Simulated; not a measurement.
# Cs2LiVF6, a composed functional +U: a self-consistent calculation at fixed positions

Program: an electronic-structure code (development build), plane waves with its own PAW datasets. The cell is a known structure type with other elements put in, at an estimated volume. It was generated, and needn't be a real material.

## Input

Lengths are in Å, energies in eV and positions fractional. Keys for the starting density, mixing and convergence are left out.

```yaml
crystal:
  lattice:
    - [0.0, 4.10043083, 4.10043083]
    - [4.10043083, 0.0, 4.10043083]
    - [4.10043083, 4.10043083, 0.0]
  symmetry: { detect: false, time_reversal: true }
  atoms:
    - { symbol: Cs, position: [0.25, 0.25, 0.25] }
    - { symbol: Cs, position: [0.75, 0.75, 0.75] }
    - { symbol: Li, position: [0.5, 0.5, 0.5] }
    - { symbol: V, position: [0.0, 0.0, 0.0], spin: 2.0 }
    - { symbol: F, position: [0.7775, 0.2225, 0.2225] }
    - { symbol: F, position: [0.2225, 0.7775, 0.2225] }
    - { symbol: F, position: [0.2225, 0.7775, 0.7775] }
    - { symbol: F, position: [0.7775, 0.2225, 0.7775] }
    - { symbol: F, position: [0.2225, 0.2225, 0.7775] }
    - { symbol: F, position: [0.7775, 0.7775, 0.2225] }
kpoints:
  mp_grid: { grid: [4, 4, 4], shift: [0.0, 0.0, 0.0] }
magnetization:
  spin_polarized: true
scf:
  occupations: { method: fermi_dirac, width: 0.0243 }
  lower_state_search: standard
hamiltonian:
  pseudopotentials: { kind: paw }
  xc:
    exchange: { pbe: { weight: 1.0, kappa: 0.698, mu: 0.224 } }
    correlation: { pbe: 1.0 }
  hubbard:
    projectors: all-electron-ortho-atomic
    sites: [{ species: V, l: d, u_eff: 1.87 }]
total_charge: 1
basis:
  ecutwfc: 420
```

## Result

- Free energy: -19327.9567 eV per cell, -1932.7957 eV per atom (its zero depends on the PAW datasets)
- Energy extrapolated to zero smearing: -19327.9567 eV per cell
- Valence electrons: 75
- k-points at the start of the run: 36
- Spin: collinear
- Total spin moment of the cell: about 1.0 μB

Electrons near each atom are the smooth valence density's integral over a sphere (radii in Å: Cs 1.40, Li 1.40, V 1.40, F 0.96). The spheres may overlap, only waves up to 11 Å⁻¹ are summed, and the values aren't ionic charges. The spin moments are the program's own, from other spheres that don't overlap.

| Atom | Electrons | Spin moment, μB |
|---|---|---|
| Cs 1 | 6.73 | 0.00 |
| Cs 2 | 6.73 | 0.00 |
| Li 3 | 2.47 | 0.00 |
| V 4 | 14.16 | 0.75 |
| F 5 | 6.74 | 0.02 |
| F 6 | 6.74 | 0.00 |
| F 7 | 6.74 | 0.02 |
| F 8 | 6.74 | 0.00 |
| F 9 | 6.74 | 0.00 |
| F 10 | 6.74 | 0.00 |

Eigenvalues of the Hubbard occupation matrices (spin up; spin down):

- V 4 3d: 0.20 0.20 0.28 0.29 0.99; 0.14 0.17 0.18 0.27 0.27

Long-wave Fourier components of the smooth valence density, as its integral over the cell times exp(-iG·r), in electrons:

| h k l | d, Å | Re | Im |
|---|---|---|---|
| 0 0 1 | 4.735 | 14.7 | 0.00 |
| 0 1 0 | 4.735 | 14.7 | 0.00 |
| 1 0 0 | 4.735 | 14.6 | 0.00 |
| 1 1 1 | 4.735 | 14.6 | 0.00 |
| 0 1 1 | 4.100 | 15.0 | 0.00 |
| 1 0 1 | 4.100 | 15.0 | 0.00 |
| 1 1 0 | 4.100 | 15.0 | 0.00 |
| 0 1 -1 | 2.899 | 5.86 | 0.00 |
| 1 0 -1 | 2.899 | 5.73 | 0.00 |
| 1 1 2 | 2.899 | 5.73 | 0.00 |
| 1 -1 0 | 2.899 | 5.73 | 0.00 |
| 1 2 1 | 2.899 | 5.73 | 0.00 |
| 2 1 1 | 2.899 | 5.70 | 0.00 |
| 0 1 2 | 2.473 | 3.82 | 0.00 |

This state isn't known to be the ground state.
